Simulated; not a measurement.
# SnSe, r2SCAN: a self-consistent calculation at fixed positions

Program: an electronic-structure code (development build), plane waves with its own PAW datasets. The cell is a known structure type with other elements put in, then strained and with its atoms displaced. It was generated, and needn't be a real material.

## Input

Lengths are in Å, energies in eV and positions fractional. Keys for the starting density, mixing and convergence are left out.

```yaml
crystal:
  lattice:
    - [-0.036829, 3.129267, 3.071632]
    - [2.947608, -0.008965, 3.043768]
    - [2.942586, 3.09638, -0.003942]
  atoms:
    - { symbol: Sn, position: [0.022434, 0.957282, 0.991199] }
    - { symbol: Se, position: [0.489824, 0.541379, 0.458455] }
kpoints:
  mp_grid: { grid: [5, 5, 5], shift: [0.0, 0.5, 0.0] }
magnetization:
  spin_polarized: false
scf:
  occupations: { method: gaussian, width: 0.1326 }
  lower_state_search: "off"
hamiltonian:
  pseudopotentials: { kind: paw }
  xc: r2scan
basis:
  ecutwfc: 500
```

## Result

- Free energy: -11517.5680 eV per cell, -5758.7840 eV per atom (its zero depends on the PAW datasets)
- Energy extrapolated to zero smearing: -11517.5680 eV per cell
- Valence electrons: 30
- k-points at the start of the run: 63
- Spin: not polarised

Electrons near each atom are the smooth valence density's integral over a sphere (radii in Å: Sn 1.40, Se 1.40). The spheres may overlap, only waves up to 11 Å⁻¹ are summed, and the values aren't ionic charges.

| Atom | Electrons |
|---|---|
| Sn 1 | 12.00 |
| Se 2 | 14.98 |

Long-wave Fourier components of the smooth valence density, as its integral over the cell times exp(-iG·r), in electrons:

| h k l | d, Å | Re | Im |
|---|---|---|---|
| 1 0 0 | 3.554 | -2.90 | -2.05 |
| 0 1 0 | 3.510 | -2.75 | 5.46 |
| 0 0 1 | 3.503 | -2.44 | -2.57 |
| 1 1 1 | 3.496 | -2.95 | 0.87 |
| 1 0 1 | 3.117 | 18.9 | 2.90 |
| 1 1 0 | 3.059 | 19.0 | -1.14 |
| 0 1 1 | 2.963 | 18.4 | 2.51 |
| 2 1 1 | 2.192 | 14.3 | 1.34 |
| 0 1 -1 | 2.175 | 13.0 | -2.96 |
| 1 -1 0 | 2.163 | 13.2 | 0.37 |
| 1 0 -1 | 2.140 | 13.7 | -2.73 |
| 1 1 2 | 2.133 | 13.4 | 3.98 |
| 1 2 1 | 2.117 | 13.1 | 0.85 |
| 2 0 1 | 1.881 | -2.00 | -3.81 |

This state isn't known to be the ground state.
